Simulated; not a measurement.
# Dy2O12Re2Ba4, r2SCAN: a self-consistent calculation at fixed positions

Program: an electronic-structure code (development build), plane waves with its own PAW datasets. The cell is disordered. It was generated, and needn't be a real material.

## Input

Lengths are in Å, energies in eV and positions fractional. Keys for the starting density, mixing and convergence are left out.

```yaml
crystal:
  lattice:
    - [6.585791, -2.485923, -1.058019]
    - [0.347882, 6.979101, -1.573132]
    - [-2.209051, -0.087647, 7.749696]
  atoms:
    - { symbol: Dy, position: [0.745764, 0.905383, 0.874707], spin: 5.0 }
    - { symbol: Dy, position: [0.144137, 0.42874, 0.91444], spin: 5.0 }
    - { symbol: O, position: [0.124718, 0.126209, 0.354068] }
    - { symbol: O, position: [0.332818, 0.097753, 0.294544] }
    - { symbol: O, position: [0.804958, 0.107861, 0.673806] }
    - { symbol: O, position: [0.669007, 0.903552, 0.151863] }
    - { symbol: O, position: [0.124562, 0.151589, 0.142618] }
    - { symbol: O, position: [0.893226, 0.575632, 0.459922] }
    - { symbol: O, position: [0.237416, 0.39177, 0.326958] }
    - { symbol: O, position: [0.070686, 0.634969, 0.700327] }
    - { symbol: O, position: [0.543777, 0.116765, 0.752896] }
    - { symbol: O, position: [0.528718, 0.032842, 0.232619] }
    - { symbol: O, position: [0.41783, 0.919281, 0.891638] }
    - { symbol: O, position: [0.070702, 0.480682, 0.40846] }
    - { symbol: Re, position: [0.175894, 0.867318, 0.993454], spin: 2.0 }
    - { symbol: Re, position: [0.032732, 0.705549, 0.219082], spin: 2.0 }
    - { symbol: Ba, position: [0.639567, 0.405944, 0.620076] }
    - { symbol: Ba, position: [0.603007, 0.324175, 0.096857] }
    - { symbol: Ba, position: [0.114686, 0.983943, 0.625163] }
    - { symbol: Ba, position: [0.527951, 0.747483, 0.381554] }
kpoints:
  mp_grid: { grid: [3, 3, 3], shift: [0.0, 0.5, 0.5] }
magnetization:
  spin_polarized: true
scf:
  occupations: { method: fermi_dirac }
hamiltonian:
  pseudopotentials: { kind: paw }
  xc: r2scan
basis:
  ecutwfc: 500
```

## Result

- Free energy: -73653.8233 eV per cell, -3682.6912 eV per atom (its zero depends on the PAW datasets)
- Energy extrapolated to zero smearing: -73653.6701 eV per cell
- Valence electrons: 182
- k-points at the start of the run: 14
- Spin: collinear
- Total spin moment of the cell: about 7.5 μB

Electrons near each atom are the smooth valence density's integral over a sphere (radii in Å: Dy 1.40, O 0.95, Re 1.40, Ba 1.40). The spheres may overlap, only waves up to 11 Å⁻¹ are summed, and the values aren't ionic charges. The spin moments are the program's own, from other spheres that don't overlap.

| Atom | Electrons | Spin moment, μB |
|---|---|---|
| Dy 1 | 17.76 | 4.68 |
| Dy 2 | 17.84 | 4.43 |
| O 3 | 5.41 | -0.98 |
| O 4 | 5.56 | -0.51 |
| O 5 | 5.60 | -0.11 |
| O 6 | 5.45 | -0.37 |
| O 7 | 5.53 | -0.60 |
| O 8 | 5.56 | -0.20 |
| O 9 | 5.51 | -0.35 |
| O 10 | 5.54 | -0.18 |
| O 11 | 5.56 | -0.34 |
| O 12 | 5.55 | -0.04 |
| O 13 | 5.59 | -0.27 |
| O 14 | 5.41 | -0.01 |
| Re 15 | 13.55 | 0.22 |
| Re 16 | 13.30 | 1.63 |
| Ba 17 | 7.41 | -0.01 |
| Ba 18 | 7.46 | 0.02 |
| Ba 19 | 7.50 | 0.01 |
| Ba 20 | 7.46 | 0.00 |

Long-wave Fourier components of the smooth valence density, as its integral over the cell times exp(-iG·r), in electrons:

| h k l | d, Å | Re | Im |
|---|---|---|---|
| 0 0 1 | 6.852 | 22.6 | -3.91 |
| 0 1 0 | 6.389 | 18.7 | 9.89 |
| 1 0 -1 | 6.267 | 18.6 | -7.78 |
| 1 0 0 | 6.008 | 19.8 | -13.2 |
| 0 1 -1 | 5.936 | 15.1 | 2.81 |
| 1 -1 0 | 5.634 | -14.6 | 0.02 |
| 1 -1 -1 | 4.628 | 9.73 | 17.4 |
| 1 1 -1 | 4.334 | 5.68 | 5.85 |
| 1 -1 1 | 4.119 | -18.8 | 5.60 |
| 0 1 1 | 3.977 | 16.4 | 13.0 |
| 1 0 -2 | 3.898 | -6.11 | -8.78 |
| 1 0 1 | 3.713 | -16.2 | -7.02 |
| 1 1 0 | 3.704 | -29.8 | 22.8 |
| 0 1 -2 | 3.655 | -7.77 | 10.1 |

This state isn't known to be the ground state. An open f shell has many self-consistent states, and a run often ends in a higher one.
